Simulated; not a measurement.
# Si4Rh4Ca3, r2SCAN: a self-consistent calculation at fixed positions

Program: an electronic-structure code (development build), plane waves with its own PAW datasets. The cell is a known structure type with other elements put in, then strained and with its atoms displaced. It was generated, and needn't be a real material.

## Input

Lengths are in Å, energies in eV and positions fractional. Keys for the starting density, mixing and convergence are left out.

```yaml
crystal:
  lattice:
    - [-3.697473, 3.616563, 3.653253]
    - [3.671635, -3.636366, 3.647218]
    - [3.644309, 3.583202, -3.673056]
  atoms:
    - { symbol: Si, position: [0.619446, 0.621434, 0.640828] }
    - { symbol: Si, position: [0.345898, 0.972326, 0.994945] }
    - { symbol: Si, position: [0.96699, 0.979516, 0.34076] }
    - { symbol: Si, position: [0.002637, 0.394598, 0.996948] }
    - { symbol: Rh, position: [0.250412, 0.239969, 0.267977] }
    - { symbol: Rh, position: [0.717693, 0.028699, 0.986131] }
    - { symbol: Rh, position: [0.967551, 0.992271, 0.689301] }
    - { symbol: Rh, position: [0.994859, 0.737357, 0.990696] }
    - { symbol: Ca, position: [0.993011, 0.520746, 0.471979] }
    - { symbol: Ca, position: [0.520778, 0.008773, 0.517522] }
    - { symbol: Ca, position: [0.486185, 0.480273, 0.002071] }
kpoints:
  mp_grid: { grid: [4, 4, 4], shift: [0.0, 0.5, 0.5] }
magnetization:
  spin_polarized: false
scf:
  occupations: { method: fermi_dirac }
  lower_state_search: "off"
hamiltonian:
  pseudopotentials: { kind: paw }
  xc: r2scan
basis:
  ecutwfc: 500
```

## Result

- Free energy: -33691.3928 eV per cell, -3062.8539 eV per atom (its zero depends on the PAW datasets)
- Energy extrapolated to zero smearing: -33691.3320 eV per cell
- Valence electrons: 114
- k-points at the start of the run: 32
- Spin: not polarised

Electrons near each atom are the smooth valence density's integral over a sphere (radii in Å: Si 1.40, Rh 1.40, Ca 1.40). The spheres may overlap, only waves up to 11 Å⁻¹ are summed, and the values aren't ionic charges.

| Atom | Electrons |
|---|---|
| Si 1 | 3.79 |
| Si 2 | 3.94 |
| Si 3 | 4.10 |
| Si 4 | 3.84 |
| Rh 5 | 16.71 |
| Rh 6 | 16.70 |
| Rh 7 | 16.68 |
| Rh 8 | 16.98 |
| Ca 9 | 8.55 |
| Ca 10 | 8.63 |
| Ca 11 | 8.52 |

Long-wave Fourier components of the smooth valence density, as its integral over the cell times exp(-iG·r), in electrons:

| h k l | d, Å | Re | Im |
|---|---|---|---|
| 1 0 -1 | 5.186 | 18.7 | 1.45 |
| 1 -1 0 | 5.169 | 16.2 | -0.80 |
| 0 1 0 | 5.149 | 21.9 | -1.36 |
| 0 1 -1 | 5.140 | 16.4 | -3.26 |
| 1 0 0 | 5.112 | 19.6 | 3.92 |
| 0 0 1 | 5.094 | 16.1 | 0.51 |
| 1 -1 -1 | 3.658 | 6.35 | -0.16 |
| 1 1 -1 | 3.650 | 14.8 | -1.04 |
| 1 -1 1 | 3.600 | 0.37 | -2.62 |
| 2 -1 -1 | 2.997 | -6.18 | -23.1 |
| 1 -2 0 | 2.988 | -10.5 | 22.4 |
| 2 0 -1 | 2.983 | -4.80 | -20.2 |
| 0 2 -1 | 2.980 | -7.18 | -19.9 |
| 1 1 -2 | 2.980 | -3.16 | 30.7 |

This state isn't known to be the ground state.
